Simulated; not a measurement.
# Nb3CsO10Sr2, PBE: a self-consistent calculation at fixed positions

Program: an electronic-structure code (development build), plane waves with its own PAW datasets. The cell matches entry 1526805 of the Crystallography Open Database, at 1.000 times its volume per atom.

## Input

Lengths are in Å, energies in eV and positions fractional. Keys for the starting density, mixing and convergence are left out.

```yaml
crystal:
  lattice:
    - [3.9077, 0.0, 0.0]
    - [0.0, 3.9077, 0.0]
    - [0.0, 0.0, 15.414]
  atoms:
    - { symbol: Nb, position: [0.0, 0.0, 0.2839] }
    - { symbol: Nb, position: [0.0, 0.0, 0.7161] }
    - { symbol: Cs, position: [0.5, 0.5, 0.5] }
    - { symbol: Nb, position: [0.0, 0.0, 0.0] }
    - { symbol: O, position: [0.0, 0.0, 0.128] }
    - { symbol: O, position: [0.0, 0.0, 0.872] }
    - { symbol: O, position: [0.0, 0.5, 0.0] }
    - { symbol: O, position: [0.5, 0.0, 0.0] }
    - { symbol: Sr, position: [0.5, 0.5, 0.1445] }
    - { symbol: Sr, position: [0.5, 0.5, 0.8555] }
    - { symbol: O, position: [0.0, 0.0, 0.39] }
    - { symbol: O, position: [0.0, 0.0, 0.61] }
    - { symbol: O, position: [0.0, 0.5, 0.258] }
    - { symbol: O, position: [0.5, 0.0, 0.258] }
    - { symbol: O, position: [0.0, 0.5, 0.742] }
    - { symbol: O, position: [0.5, 0.0, 0.742] }
kpoints:
  mp_grid: { grid: [5, 5, 2], shift: [0.5, 0.5, 0.0] }
magnetization:
  spin_polarized: false
scf:
  occupations: { method: fermi_dirac }
  lower_state_search: "off"
hamiltonian:
  pseudopotentials: { kind: paw }
  xc: pbe
basis:
  ecutwfc: 420
```

## Result

- Free energy: -32109.5222 eV per cell, -2006.8451 eV per atom (its zero depends on the PAW datasets)
- Energy extrapolated to zero smearing: -32109.5222 eV per cell
- Valence electrons: 128
- k-points at the start of the run: 12
- Spin: not polarised

Electrons near each atom are the smooth valence density's integral over a sphere (radii in Å: Nb 1.40, Cs 1.40, O 0.95, Sr 1.40). The spheres may overlap, only waves up to 11 Å⁻¹ are summed, and the values aren't ionic charges.

| Atom | Electrons |
|---|---|
| Nb 1 | 12.76 |
| Nb 2 | 12.76 |
| Cs 3 | 6.69 |
| Nb 4 | 12.31 |
| O 5 | 5.72 |
| O 6 | 5.72 |
| O 7 | 5.81 |
| O 8 | 5.81 |
| Sr 9 | 8.05 |
| Sr 10 | 8.05 |
| O 11 | 5.91 |
| O 12 | 5.91 |
| O 13 | 5.79 |
| O 14 | 5.79 |
| O 15 | 5.79 |
| O 16 | 5.79 |

Long-wave Fourier components of the smooth valence density, as its integral over the cell times exp(-iG·r), in electrons:

| h k l | d, Å | Re | Im |
|---|---|---|---|
| 0 0 1 | 15.414 | 20.4 | 0.00 |
| 0 0 2 | 7.707 | -16.0 | 0.00 |
| 0 0 3 | 5.138 | 13.8 | 0.00 |
| 0 1 0 | 3.908 | 29.2 | 0.00 |
| 1 0 0 | 3.908 | 29.2 | 0.00 |
| 0 0 4 | 3.853 | 23.6 | 0.00 |
| 0 1 1 | 3.788 | 1.09 | 0.00 |
| 0 1 -1 | 3.788 | 1.09 | 0.00 |
| 1 0 1 | 3.788 | 1.09 | 0.00 |
| 1 0 -1 | 3.788 | 1.09 | 0.00 |
| 0 1 2 | 3.485 | -6.00 | 0.00 |
| 0 1 -2 | 3.485 | -6.00 | 0.00 |
| 1 0 2 | 3.485 | -6.00 | 0.00 |
| 1 0 -2 | 3.485 | -6.00 | 0.00 |

This state isn't known to be the ground state.
